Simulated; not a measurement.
# BiBa2Te2, r2SCAN: a self-consistent calculation at fixed positions

Program: an electronic-structure code (development build), plane waves with its own PAW datasets. The cell is a known structure type with other elements put in, then strained and with its atoms displaced. It was generated, and needn't be a real material.

## Input

Lengths are in Å, energies in eV and positions fractional. Keys for the starting density, mixing and convergence are left out.

```yaml
crystal:
  lattice:
    - [-2.452779, 4.008617, 5.100767]
    - [4.946746, -0.014976, 0.03161]
    - [2.428806, 3.958605, -5.07356]
  atoms:
    - { symbol: Bi, position: [0.005853, 0.972762, 0.016688] }
    - { symbol: Ba, position: [0.724777, 0.205781, 0.304253] }
    - { symbol: Ba, position: [0.245496, 0.766256, 0.728892] }
    - { symbol: Te, position: [0.707945, 0.52723, 0.650393] }
    - { symbol: Te, position: [0.260528, 0.448197, 0.26384] }
kpoints:
  mp_grid: { grid: [3, 4, 3], shift: [0.5, 0.5, 0.0] }
magnetization:
  spin_polarized: false
scf:
  occupations: { method: fermi_dirac }
  lower_state_search: "off"
hamiltonian:
  pseudopotentials: { kind: paw }
  xc: r2scan
basis:
  ecutwfc: 500
```

## Result

- Free energy: -38335.7500 eV per cell, -7667.1500 eV per atom (its zero depends on the PAW datasets)
- Energy extrapolated to zero smearing: -38335.7259 eV per cell
- Valence electrons: 67
- k-points at the start of the run: 18
- Spin: not polarised

Electrons near each atom are the smooth valence density's integral over a sphere (radii in Å: Bi 1.40, Ba 1.40, Te 1.40). The spheres may overlap, only waves up to 11 Å⁻¹ are summed, and the values aren't ionic charges.

| Atom | Electrons |
|---|---|
| Bi 1 | 12.82 |
| Ba 2 | 7.34 |
| Ba 3 | 7.33 |
| Te 4 | 14.17 |
| Te 5 | 14.13 |

Long-wave Fourier components of the smooth valence density, as its integral over the cell times exp(-iG·r), in electrons:

| h k l | d, Å | Re | Im |
|---|---|---|---|
| 1 0 0 | 6.301 | 7.28 | -0.93 |
| 0 0 1 | 6.259 | -0.20 | -3.53 |
| 1 0 -1 | 5.103 | 25.1 | -6.06 |
| 0 1 0 | 4.474 | -10.9 | 0.23 |
| 1 -1 -1 | 4.429 | -11.7 | 5.09 |
| 1 -1 0 | 4.214 | 9.28 | -2.11 |
| 0 1 1 | 4.191 | 2.22 | 1.72 |
| 1 0 1 | 3.983 | 1.48 | -8.88 |
| 1 1 0 | 3.262 | 14.3 | 2.21 |
| 0 1 -1 | 3.261 | 26.5 | 1.52 |
| 2 -1 -1 | 3.238 | 20.2 | -0.33 |
| 1 -1 -2 | 3.216 | 20.6 | -1.34 |
| 2 0 0 | 3.151 | -17.3 | -5.64 |
| 2 0 -1 | 3.136 | 11.1 | 0.99 |

This state isn't known to be the ground state.
